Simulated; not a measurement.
# Co6W2, PBE: a self-consistent calculation at fixed positions

Program: an electronic-structure code (development build), plane waves with its own PAW datasets. The cell matches entry 1524836 of the Crystallography Open Database, at 0.988 times its volume per atom.

## Input

Lengths are in Å, energies in eV and positions fractional. Keys for the starting density, mixing and convergence are left out.

```yaml
crystal:
  lattice:
    - [2.550059, 4.416833, 0.0]
    - [-2.550059, 4.416833, 0.0]
    - [0.0, 0.0, 4.104002]
  atoms:
    - { symbol: Co, position: [0.833, 0.833, 0.25] }
    - { symbol: Co, position: [0.167, 0.666, 0.75] }
    - { symbol: Co, position: [0.334, 0.833, 0.25] }
    - { symbol: Co, position: [0.167, 0.167, 0.75] }
    - { symbol: Co, position: [0.833, 0.334, 0.25] }
    - { symbol: Co, position: [0.666, 0.167, 0.75] }
    - { symbol: W, position: [0.3333, 0.3334, 0.25] }
    - { symbol: W, position: [0.6666, 0.6667, 0.75] }
kpoints:
  mp_grid: { grid: [4, 4, 5], shift: [0.0, 0.0, 0.0] }
magnetization:
  spin_polarized: false
scf:
  occupations: { method: fermi_dirac }
  lower_state_search: "off"
hamiltonian:
  pseudopotentials: { kind: paw }
  xc: pbe
basis:
  ecutwfc: 420
```

## Result

- Free energy: -51527.2747 eV per cell, -6440.9093 eV per atom (its zero depends on the PAW datasets)
- Energy extrapolated to zero smearing: -51527.1470 eV per cell
- Valence electrons: 130
- k-points at the start of the run: 21
- Spin: not polarised

Electrons near each atom are the smooth valence density's integral over a sphere (radii in Å: Co 1.39, W 1.40). The spheres may overlap, only waves up to 11 Å⁻¹ are summed, and the values aren't ionic charges.

| Atom | Electrons |
|---|---|
| Co 1 | 17.29 |
| Co 2 | 17.29 |
| Co 3 | 17.29 |
| Co 4 | 17.29 |
| Co 5 | 17.29 |
| Co 6 | 17.29 |
| W 7 | 12.81 |
| W 8 | 12.81 |

Long-wave Fourier components of the smooth valence density, as its integral over the cell times exp(-iG·r), in electrons:

| h k l | d, Å | Re | Im |
|---|---|---|---|
| 1 1 0 | 4.417 | 4.27 | 0.00 |
| 0 1 0 | 4.417 | 4.26 | 0.00 |
| 1 0 0 | 4.417 | 4.26 | 0.00 |
| 1 1 1 | 3.006 | -9.33 | 0.00 |
| 1 1 -1 | 3.006 | 9.33 | 0.00 |
| 0 1 1 | 3.006 | 9.33 | 0.00 |
| 0 1 -1 | 3.006 | -9.33 | 0.00 |
| 1 0 1 | 3.006 | 9.33 | 0.00 |
| 1 0 -1 | 3.006 | -9.33 | 0.00 |
| 1 2 0 | 2.550 | -11.1 | 0.00 |
| 2 1 0 | 2.550 | -11.1 | 0.00 |
| 1 -1 0 | 2.550 | -11.1 | 0.01 |
| 2 2 0 | 2.208 | -35.7 | 0.00 |
| 0 2 0 | 2.208 | -35.7 | 0.00 |

This state isn't known to be the ground state.
